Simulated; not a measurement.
# H8Na2Ga2, a composed functional: a self-consistent calculation at fixed positions

Program: an electronic-structure code (development build), plane waves with its own PAW datasets. The cell is a known structure type with other elements put in, at an estimated volume, with no exact symmetry. It was generated, and needn't be a real material.

## Input

Lengths are in Å, energies in eV and positions fractional. Keys for the starting density, mixing and convergence are left out.

```yaml
crystal:
  lattice:
    - [3.37030741, 3.18467512, 0.10839453]
    - [3.43950178, -3.25993946, 0.04205378]
    - [-0.15091353, -0.07238359, -7.11218186]
  atoms:
    - { symbol: H, position: [0.207219, 0.206526, 0.751961] }
    - { symbol: H, position: [0.803691, 0.813639, 0.26521] }
    - { symbol: H, position: [0.208947, 0.177266, 0.25949] }
    - { symbol: H, position: [0.823242, 0.831302, 0.744604] }
    - { symbol: H, position: [0.693663, 0.287812, 0.582431] }
    - { symbol: H, position: [0.284656, 0.690179, 0.066272] }
    - { symbol: H, position: [0.310833, 0.677706, 0.417751] }
    - { symbol: H, position: [0.692021, 0.285573, 0.923899] }
    - { symbol: Na, position: [0.357796, 0.647017, 0.767876] }
    - { symbol: Na, position: [0.666574, 0.361805, 0.244449] }
    - { symbol: Ga, position: [0.835673, 0.158721, 0.759878] }
    - { symbol: Ga, position: [0.158877, 0.837333, 0.232914] }
kpoints:
  mp_grid: { grid: [4, 4, 3], shift: [0.0, 0.0, 0.5] }
magnetization:
  spin_polarized: false
scf:
  occupations: { method: fermi_dirac }
  lower_state_search: "off"
hamiltonian:
  pseudopotentials: { kind: paw }
  xc: { exchange: { rpbe: 0.9, slater: 0.1 }, correlation: pbe }
basis:
  ecutwfc: 420
```

## Result

- Free energy: -10652.9032 eV per cell, -887.7419 eV per atom (its zero depends on the PAW datasets)
- Energy extrapolated to zero smearing: -10652.9032 eV per cell
- Valence electrons: 52
- k-points at the start of the run: 26
- Spin: not polarised

Electrons near each atom are the smooth valence density's integral over a sphere (radii in Å: H 0.66, Na 1.40, Ga 1.40). The spheres may overlap, only waves up to 11 Å⁻¹ are summed, and the values aren't ionic charges.

| Atom | Electrons |
|---|---|
| H 1 | 0.65 |
| H 2 | 0.66 |
| H 3 | 0.67 |
| H 4 | 0.70 |
| H 5 | 0.72 |
| H 6 | 0.74 |
| H 7 | 0.67 |
| H 8 | 0.75 |
| Na 9 | 8.21 |
| Na 10 | 8.21 |
| Ga 11 | 12.67 |
| Ga 12 | 12.51 |

Long-wave Fourier components of the smooth valence density, as the integral over the cell of the density times exp(-iG·r), in electrons:

| h k l | d, Å | Re | Im |
|---|---|---|---|
| 0 0 1 | 7.106 | 3.07 | 0.07 |
| 0 1 0 | 4.731 | 2.41 | 0.22 |
| 1 0 0 | 4.626 | 2.92 | 0.72 |
| 0 1 -1 | 3.965 | -7.46 | 0.19 |
| 1 0 -1 | 3.959 | 7.32 | 0.18 |
| 0 1 1 | 3.912 | 7.89 | 1.47 |
| 1 0 1 | 3.800 | -6.47 | -1.99 |
| 0 0 2 | 3.553 | -34.7 | 0.50 |
| 1 1 0 | 3.402 | 33.9 | -0.21 |
| 1 -1 0 | 3.221 | -11.6 | 0.24 |
| 1 1 -1 | 3.122 | 4.02 | -0.18 |
| 1 1 1 | 3.018 | 1.31 | 0.21 |
| 1 -1 -1 | 2.958 | 26.8 | -0.43 |
| 1 -1 1 | 2.911 | -29.0 | 0.50 |

This state isn't known to be the ground state.
